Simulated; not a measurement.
# Mn3SbSe4, a composed functional: a self-consistent calculation at fixed positions

Program: an electronic-structure code (development build), plane waves with its own PAW datasets. The cell is a known structure type with other elements put in, then strained and with its atoms displaced. It was generated, and needn't be a real material.

## Input

Lengths are in Å, energies in eV and positions fractional. Keys for the starting density, mixing and convergence are left out.

```yaml
crystal:
  lattice:
    - [-0.008278, 5.502044, 0.003474]
    - [5.480509, -0.008278, -0.001392]
    - [2.737503, 2.743422, -5.46646]
  atoms:
    - { symbol: Mn, position: [0.500931, 0.480177, 0.002032] }
    - { symbol: Sb, position: [0.001227, 0.003759, 0.976347] }
    - { symbol: Se, position: [0.605986, 0.601596, 0.267909] }
    - { symbol: Se, position: [0.403468, 0.881978, 0.73185] }
    - { symbol: Se, position: [0.130587, 0.123709, 0.254195] }
    - { symbol: Se, position: [0.884251, 0.408998, 0.739424] }
    - { symbol: Mn, position: [0.728729, 0.229216, 0.52717] }
    - { symbol: Mn, position: [0.255597, 0.761136, 0.497729] }
kpoints:
  mp_grid: { grid: [4, 4, 4], shift: [0.5, 0.0, 0.0] }
magnetization:
  spin_polarized: false
scf:
  occupations: { method: fermi_dirac }
  lower_state_search: "off"
hamiltonian:
  pseudopotentials: { kind: paw }
  xc: { exchange: { rpbe: 0.51, pbe: 0.49 }, correlation: lyp }
basis:
  ecutwfc: 420
```

## Result

- Free energy: -40074.8391 eV per cell, -5009.3549 eV per atom (its zero depends on the PAW datasets)
- Energy extrapolated to zero smearing: -40074.6676 eV per cell
- Valence electrons: 124
- k-points at the start of the run: 32
- Spin: not polarised

Electrons near each atom are the smooth valence density's integral over a sphere (radii in Å: Mn 1.40, Sb 1.40, Se 1.40). The spheres may overlap, only waves up to 11 Å⁻¹ are summed, and the values aren't ionic charges.

| Atom | Electrons |
|---|---|
| Mn 1 | 14.72 |
| Sb 2 | 13.37 |
| Se 3 | 15.33 |
| Se 4 | 15.56 |
| Se 5 | 15.36 |
| Se 6 | 15.48 |
| Mn 7 | 14.81 |
| Mn 8 | 14.81 |

Long-wave Fourier components of the smooth valence density, as its integral over the cell times exp(-iG·r), in electrons:

| h k l | d, Å | Re | Im |
|---|---|---|---|
| 0 0 1 | 5.468 | -5.36 | 3.67 |
| 1 0 0 | 4.917 | -5.70 | -0.38 |
| 1 0 1 | 4.912 | -2.76 | 1.91 |
| 0 1 1 | 4.901 | -3.98 | -1.45 |
| 0 1 0 | 4.899 | -1.03 | -1.41 |
| 1 -1 0 | 3.889 | -1.22 | -2.99 |
| 1 1 1 | 3.877 | -1.61 | -2.72 |
| 1 -1 -1 | 3.171 | 42.3 | 44.3 |
| 1 -1 1 | 3.167 | 41.1 | -46.0 |
| 1 1 0 | 3.163 | 38.2 | -41.2 |
| 1 1 2 | 3.162 | 43.0 | 46.7 |
| 1 0 -1 | 3.040 | 5.60 | -1.63 |
| 1 0 2 | 3.037 | 0.17 | 2.36 |
| 0 1 2 | 3.036 | -1.80 | -0.59 |

This state isn't known to be the ground state.
